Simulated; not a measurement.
# Cd4Si2O8, a composed functional: a self-consistent calculation at fixed positions

Program: an electronic-structure code (development build), plane waves with its own PAW datasets. The cell is a known structure type with other elements put in, then strained and with its atoms displaced. It was generated, and needn't be a real material.

## Input

Lengths are in Å, energies in eV and positions fractional. Keys for the starting density, mixing and convergence are left out.

```yaml
crystal:
  lattice:
    - [-3.751553, 3.746333, 3.450962]
    - [3.763032, -3.83258, 3.556899]
    - [3.719372, 3.800399, -3.544456]
  atoms:
    - { symbol: Cd, position: [0.37219, 0.284611, 0.405246] }
    - { symbol: Cd, position: [0.717407, 0.129261, 0.099813] }
    - { symbol: Cd, position: [0.879129, 0.965279, 0.591279] }
    - { symbol: Cd, position: [0.040945, 0.626017, 0.910962] }
    - { symbol: Si, position: [0.498301, 0.494686, 0.998269] }
    - { symbol: Si, position: [0.246528, 0.747149, 0.498251] }
    - { symbol: O, position: [0.620991, 0.440144, 0.788069] }
    - { symbol: O, position: [0.556669, 0.355023, 0.177973] }
    - { symbol: O, position: [0.646682, 0.831146, 0.203965] }
    - { symbol: O, position: [0.168414, 0.367262, 0.820597] }
    - { symbol: O, position: [0.123785, 0.41454, 0.314897] }
    - { symbol: O, position: [0.191291, 0.874281, 0.291799] }
    - { symbol: O, position: [0.111001, 0.805422, 0.686851] }
    - { symbol: O, position: [0.580832, 0.899822, 0.700957] }
kpoints:
  mp_grid: { grid: [4, 4, 4], shift: [0.0, 0.0, 0.0] }
magnetization:
  spin_polarized: false
scf:
  occupations: { method: tetrahedron }
  lower_state_search: "off"
hamiltonian:
  pseudopotentials: { kind: paw }
  xc: { exchange: { rpw86: 0.47, pbe: 0.53 }, correlation: pbesol }
basis:
  ecutwfc: 420
```

## Result

- Free energy: -39006.1537 eV per cell, -2786.1538 eV per atom (its zero depends on the PAW datasets)
- Valence electrons: 136
- k-points at the start of the run: 36
- Spin: not polarised

Electrons near each atom are the smooth valence density's integral over a sphere (radii in Å: Cd 1.40, Si 1.40, O 0.95). The spheres may overlap, only waves up to 11 Å⁻¹ are summed, and the values aren't ionic charges.

| Atom | Electrons |
|---|---|
| Cd 1 | 18.92 |
| Cd 2 | 18.90 |
| Cd 3 | 18.90 |
| Cd 4 | 18.90 |
| Si 5 | 5.54 |
| Si 6 | 5.44 |
| O 7 | 5.75 |
| O 8 | 5.77 |
| O 9 | 5.73 |
| O 10 | 5.78 |
| O 11 | 5.76 |
| O 12 | 5.73 |
| O 13 | 5.77 |
| O 14 | 5.75 |

Long-wave Fourier components of the smooth valence density, as its integral over the cell times exp(-iG·r), in electrons:

| h k l | d, Å | Re | Im |
|---|---|---|---|
| 1 -1 0 | 5.335 | 0.04 | 0.26 |
| 0 0 1 | 5.290 | 0.06 | -1.20 |
| 0 1 -1 | 5.198 | 6.67 | 6.30 |
| 0 1 0 | 5.122 | 6.27 | -7.00 |
| 1 0 -1 | 5.106 | 5.32 | -7.42 |
| 1 0 0 | 5.072 | 6.70 | 4.87 |
| 1 -1 1 | 3.772 | -35.2 | 0.00 |
| 1 -1 -1 | 3.741 | -35.8 | -0.46 |
| 1 1 -1 | 3.503 | -0.10 | -0.06 |
| 1 -2 1 | 3.073 | -32.7 | 1.15 |
| 0 1 -2 | 3.052 | -0.88 | 34.6 |
| 1 -2 0 | 3.048 | -0.02 | 33.2 |
| 1 0 -2 | 3.025 | -33.5 | -1.09 |
| 2 -1 0 | 3.017 | -32.7 | 0.23 |

This state isn't known to be the ground state.
